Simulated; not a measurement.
# Ru8Si2Y2, r2SCAN: a self-consistent calculation at fixed positions

Program: an electronic-structure code (development build), plane waves with its own PAW datasets. The cell is a known structure type with other elements put in, at an estimated volume. It was generated, and needn't be a real material.

## Input

Lengths are in Å, energies in eV and positions fractional. Keys for the starting density, mixing and convergence are left out.

```yaml
crystal:
  lattice:
    - [2.464611, 4.268829, 0.0]
    - [-2.464611, 4.268829, 0.0]
    - [0.0, 0.0, 7.608036]
  atoms:
    - { symbol: Ru, position: [0.3333, 0.3334, 0.0] }
    - { symbol: Ru, position: [0.6666, 0.6667, 0.0] }
    - { symbol: Si, position: [0.3333, 0.3334, 0.5] }
    - { symbol: Si, position: [0.6666, 0.6667, 0.5] }
    - { symbol: "Y", position: [0.0, 0.0, 0.0] }
    - { symbol: Ru, position: [0.5, 0.5, 0.29] }
    - { symbol: Ru, position: [0.5, 0.0, 0.29] }
    - { symbol: Ru, position: [0.0, 0.5, 0.29] }
    - { symbol: Ru, position: [0.0, 0.5, 0.71] }
    - { symbol: Ru, position: [0.5, 0.0, 0.71] }
    - { symbol: Ru, position: [0.5, 0.5, 0.71] }
    - { symbol: "Y", position: [0.0, 0.0, 0.5] }
kpoints:
  mp_grid: { grid: [4, 4, 3], shift: [0.0, 0.0, 0.0] }
magnetization:
  spin_polarized: false
scf:
  occupations: { method: fermi_dirac }
  lower_state_search: "off"
hamiltonian:
  pseudopotentials: { kind: paw }
  xc: r2scan
basis:
  ecutwfc: 500
```

## Result

- Free energy: -56117.1408 eV per cell, -4676.4284 eV per atom (its zero depends on the PAW datasets)
- Energy extrapolated to zero smearing: -56116.9438 eV per cell
- Valence electrons: 158
- k-points at the start of the run: 14
- Spin: not polarised

Electrons near each atom are the smooth valence density's integral over a sphere (radii in Å: Ru 1.40, Si 1.40, Y 1.40). The spheres may overlap, only waves up to 11 Å⁻¹ are summed, and the values aren't ionic charges.

| Atom | Electrons |
|---|---|
| Ru 1 | 15.46 |
| Ru 2 | 15.46 |
| Si 3 | 6.30 |
| Si 4 | 6.30 |
| Y 5 | 9.08 |
| Ru 6 | 16.25 |
| Ru 7 | 16.25 |
| Ru 8 | 16.25 |
| Ru 9 | 16.25 |
| Ru 10 | 16.25 |
| Ru 11 | 16.25 |
| Y 12 | 9.35 |

Long-wave Fourier components of the smooth valence density, as its integral over the cell times exp(-iG·r), in electrons:

| h k l | d, Å | Re | Im |
|---|---|---|---|
| 0 0 1 | 7.608 | 0.73 | 0.00 |
| 0 1 0 | 4.269 | -24.5 | 0.00 |
| 1 0 0 | 4.269 | -24.5 | 0.00 |
| 1 1 0 | 4.269 | -24.5 | 0.00 |
| 0 0 2 | 3.804 | -20.5 | 0.00 |
| 0 1 1 | 3.723 | -3.95 | 0.00 |
| 0 1 -1 | 3.723 | -3.95 | 0.00 |
| 1 0 1 | 3.723 | -3.95 | 0.00 |
| 1 0 -1 | 3.723 | -3.95 | 0.00 |
| 1 1 1 | 3.723 | -3.95 | 0.00 |
| 1 1 -1 | 3.723 | -3.95 | 0.00 |
| 0 1 2 | 2.840 | 15.8 | 0.00 |
| 0 1 -2 | 2.840 | 15.8 | 0.00 |
| 1 0 2 | 2.840 | 15.8 | 0.00 |

This state isn't known to be the ground state.
